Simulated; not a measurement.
# Sc2Au2, r2SCAN: a self-consistent calculation at fixed positions

Program: an electronic-structure code (development build), plane waves with its own PAW datasets. The cell is strained, with displaced atoms. It was generated, and needn't be a real material.

## Input

Lengths are in Å, energies in eV and positions fractional. Keys for the starting density, mixing and convergence are left out.

```yaml
crystal:
  lattice:
    - [3.289118, 0.021447, -3.246872]
    - [0.029342, 3.32607, 0.007895]
    - [3.328325, 0.037236, 3.286079]
  atoms:
    - { symbol: Sc, position: [0.005921, 0.45054, 0.472454] }
    - { symbol: Sc, position: [0.466122, 0.501413, 0.029688] }
    - { symbol: Au, position: [0.009052, 0.961251, 0.953347] }
    - { symbol: Au, position: [0.537447, 0.996793, 0.529267] }
kpoints:
  mp_grid: { grid: [4, 5, 4], shift: [0.0, 0.0, 0.0] }
magnetization:
  spin_polarized: false
scf:
  occupations: { method: cold, width: 0.0276 }
  lower_state_search: "off"
hamiltonian:
  pseudopotentials: { kind: paw }
  xc: r2scan
basis:
  ecutwfc: 500
```

## Result

- Free energy: -30611.2653 eV per cell, -7652.8163 eV per atom (its zero depends on the PAW datasets)
- Energy extrapolated to zero smearing: -30611.2652 eV per cell
- Valence electrons: 60
- k-points at the start of the run: 42
- Spin: not polarised

Electrons near each atom are the smooth valence density's integral over a sphere (radii in Å: Sc 1.40, Au 1.40). The spheres may overlap, only waves up to 11 Å⁻¹ are summed, and the values aren't ionic charges.

| Atom | Electrons |
|---|---|
| Sc 1 | 9.64 |
| Sc 2 | 9.62 |
| Au 3 | 18.09 |
| Au 4 | 18.08 |

Long-wave Fourier components of the smooth valence density, as its integral over the cell times exp(-iG·r), in electrons:

| h k l | d, Å | Re | Im |
|---|---|---|---|
| 0 0 1 | 4.676 | -0.42 | 4.27 |
| 1 0 0 | 4.621 | 0.58 | 0.62 |
| 0 1 0 | 3.326 | 11.8 | 1.30 |
| 1 0 1 | 3.308 | 10.5 | -3.34 |
| 1 0 -1 | 3.266 | 11.6 | -6.25 |
| 0 1 1 | 2.731 | -1.91 | 11.0 |
| 1 1 0 | 2.711 | 0.16 | 3.82 |
| 0 1 -1 | 2.690 | 0.23 | -2.76 |
| 1 -1 0 | 2.688 | 0.06 | 2.69 |
| 1 1 1 | 2.366 | 25.8 | 2.89 |
| 0 0 2 | 2.338 | 24.9 | 1.60 |
| 1 -1 -1 | 2.336 | 24.9 | -6.09 |
| 1 -1 1 | 2.325 | 26.4 | -4.50 |
| 1 1 -1 | 2.325 | 26.9 | 1.12 |

This state isn't known to be the ground state.
